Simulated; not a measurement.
# MnO2H2, PBE with spin-orbit coupling: a self-consistent calculation at fixed positions

Program: an electronic-structure code (development build), plane waves with its own PAW datasets. The cell is strained, with displaced atoms. It was generated, and needn't be a real material.

## Input

Lengths are in Å, energies in eV and positions fractional. Keys for the starting density, mixing and convergence are left out.

```yaml
crystal:
  lattice:
    - [1.663719, 2.939303, -0.102234]
    - [-1.668014, 2.941783, -0.031929]
    - [-0.096913, -0.106775, 4.622591]
  atoms:
    - { symbol: Mn, position: [0.004099, 0.999631, 0.007526], spin: 4.5, spin_axis: [-0.02095, -0.02309, 0.99951] }
    - { symbol: O, position: [0.314251, 0.348855, 0.239808] }
    - { symbol: O, position: [0.642195, 0.677694, 0.775132] }
    - { symbol: H, position: [0.346073, 0.322483, 0.463709] }
    - { symbol: H, position: [0.669554, 0.696727, 0.557621] }
kpoints:
  mp_grid: { grid: [6, 6, 4], shift: [0.5, 0.5, 0.0] }
magnetization:
  noncollinear: true
  spin_orbit: true
scf:
  occupations: { method: fermi_dirac, width: 0.0274 }
hamiltonian:
  pseudopotentials: { kind: paw_fr }
  xc: pbe
basis:
  ecutwfc: 420
```

## Result

- Free energy: -5065.9676 eV per cell, -1013.1935 eV per atom (its zero depends on the PAW datasets)
- Energy extrapolated to zero smearing: -5065.9676 eV per cell
- Valence electrons: 29
- k-points at the start of the run: 144
- Spin: spinor wavefunctions
- Total spin moment of the cell: about (-0.1, -0.1, 5.0) μB

Electrons near each atom are the smooth valence density's integral over a sphere (radii in Å: Mn 1.40, O 0.95, H 0.66). The spheres may overlap, only waves up to 11 Å⁻¹ are summed, and the values aren't ionic charges. The spin moments are the program's own, under a smooth weight round each atom that overlaps its neighbours', so an atom can show some of a neighbour's spin and they needn't add up to the total.

| Atom | Electrons | Spin moment (x, y, z), μB |
|---|---|---|
| Mn 1 | 14.05 | -0.09, -0.10, 4.24 |
| O 2 | 5.78 | -0.01, -0.01, 0.34 |
| O 3 | 5.79 | -0.01, -0.01, 0.34 |
| H 4 | 0.90 | 0.00, 0.00, 0.10 |
| H 5 | 0.92 | 0.00, 0.00, 0.10 |

Long-wave Fourier components of the smooth valence density, as its integral over the cell times exp(-iG·r), in electrons:

| h k l | d, Å | Re | Im |
|---|---|---|---|
| 0 0 1 | 4.616 | 12.3 | -0.56 |
| 1 1 0 | 2.938 | 5.43 | -0.41 |
| 0 1 0 | 2.901 | 5.26 | 0.42 |
| 1 0 0 | 2.893 | 5.12 | -0.85 |
| 1 1 -1 | 2.532 | 2.21 | -0.52 |
| 1 0 -1 | 2.519 | 16.1 | 1.37 |
| 0 1 1 | 2.471 | 2.21 | 0.49 |
| 0 1 -1 | 2.441 | 15.7 | 0.23 |
| 1 1 1 | 2.429 | 15.9 | -0.70 |
| 1 0 1 | 2.389 | 2.30 | -1.27 |
| 0 0 2 | 2.308 | 2.11 | -0.23 |
| 1 0 -2 | 1.859 | 10.2 | 1.29 |
| 1 1 -2 | 1.857 | 8.53 | 0.72 |
| 0 1 2 | 1.818 | 8.64 | -0.95 |

This state isn't known to be the ground state.
